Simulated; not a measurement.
# MgRhCu6Se8, PBEsol: a self-consistent calculation at fixed positions

Program: an electronic-structure code (development build), plane waves with its own PAW datasets. The cell is a crystal's, with a point defect. It was generated, and needn't be a real material.

## Input

Lengths are in Å, energies in eV and positions fractional. Keys for the starting density, mixing and convergence are left out.

```yaml
crystal:
  lattice:
    - [7.889953, -0.074041, 0.295602]
    - [-0.063155, 6.802661, 0.104959]
    - [0.240917, 0.100287, 6.374637]
  atoms:
    - { symbol: Mg, position: [0.013203, 0.658926, 0.500217] }
    - { symbol: Rh, position: [0.487275, 0.352543, 0.995538] }
    - { symbol: Cu, position: [0.256529, 0.174614, 0.471971] }
    - { symbol: Cu, position: [0.245123, 0.820542, 0.985173] }
    - { symbol: Cu, position: [0.742725, 0.181106, 0.480046] }
    - { symbol: Cu, position: [0.758097, 0.831068, 0.991622] }
    - { symbol: Cu, position: [0.996136, 0.320711, 0.00239] }
    - { symbol: Cu, position: [0.50083, 0.676528, 0.500928] }
    - { symbol: Se, position: [0.226785, 0.157077, 0.128757] }
    - { symbol: Se, position: [0.258864, 0.840023, 0.624318] }
    - { symbol: Se, position: [0.7643, 0.153742, 0.118293] }
    - { symbol: Se, position: [0.750165, 0.852744, 0.62067] }
    - { symbol: Se, position: [0.002021, 0.323082, 0.650809] }
    - { symbol: Se, position: [0.503368, 0.683728, 0.135345] }
    - { symbol: Se, position: [0.994612, 0.645007, 0.128447] }
    - { symbol: Se, position: [0.49977, 0.357633, 0.596675] }
kpoints:
  mp_grid: { grid: [3, 3, 3], shift: [0.0, 0.0, 0.5] }
magnetization:
  spin_polarized: false
scf:
  occupations: { method: fermi_dirac }
  lower_state_search: "off"
hamiltonian:
  pseudopotentials: { kind: paw }
  xc: pbesol
basis:
  ecutwfc: 420
```

## Result

- Free energy: -91178.9693 eV per cell, -5698.6856 eV per atom (its zero depends on the PAW datasets)
- Energy extrapolated to zero smearing: -91178.7679 eV per cell
- Valence electrons: 269
- k-points at the start of the run: 14
- Spin: not polarised

Electrons near each atom are the smooth valence density's integral over a sphere (radii in Å: Mg 1.40, Rh 1.40, Cu 1.40, Se 1.40). The spheres may overlap, only waves up to 11 Å⁻¹ are summed, and the values aren't ionic charges.

| Atom | Electrons |
|---|---|
| Mg 1 | 9.25 |
| Rh 2 | 16.01 |
| Cu 3 | 18.63 |
| Cu 4 | 18.56 |
| Cu 5 | 18.59 |
| Cu 6 | 18.62 |
| Cu 7 | 18.95 |
| Cu 8 | 18.80 |
| Se 9 | 15.14 |
| Se 10 | 15.17 |
| Se 11 | 15.13 |
| Se 12 | 15.07 |
| Se 13 | 15.14 |
| Se 14 | 15.09 |
| Se 15 | 15.14 |
| Se 16 | 15.08 |

Long-wave Fourier components of the smooth valence density, as its integral over the cell times exp(-iG·r), in electrons:

| h k l | d, Å | Re | Im |
|---|---|---|---|
| 1 0 0 | 7.872 | -3.77 | -0.77 |
| 0 1 0 | 6.799 | 4.76 | -4.87 |
| 0 0 1 | 6.359 | 5.49 | -3.80 |
| 1 -1 0 | 5.198 | 4.67 | 18.5 |
| 1 0 1 | 5.140 | 21.1 | 1.37 |
| 1 1 0 | 5.094 | 5.68 | -14.2 |
| 1 0 -1 | 4.773 | 20.5 | 0.41 |
| 0 1 1 | 4.721 | -6.94 | 9.99 |
| 0 1 -1 | 4.571 | 3.10 | 11.4 |
| 1 1 1 | 4.125 | -6.34 | 4.65 |
| 1 -1 1 | 4.075 | -5.44 | -0.76 |
| 1 -1 -1 | 3.976 | -1.98 | 3.06 |
| 2 0 0 | 3.936 | -10.8 | 1.94 |
| 1 1 -1 | 3.841 | -5.02 | -2.43 |

This state isn't known to be the ground state.
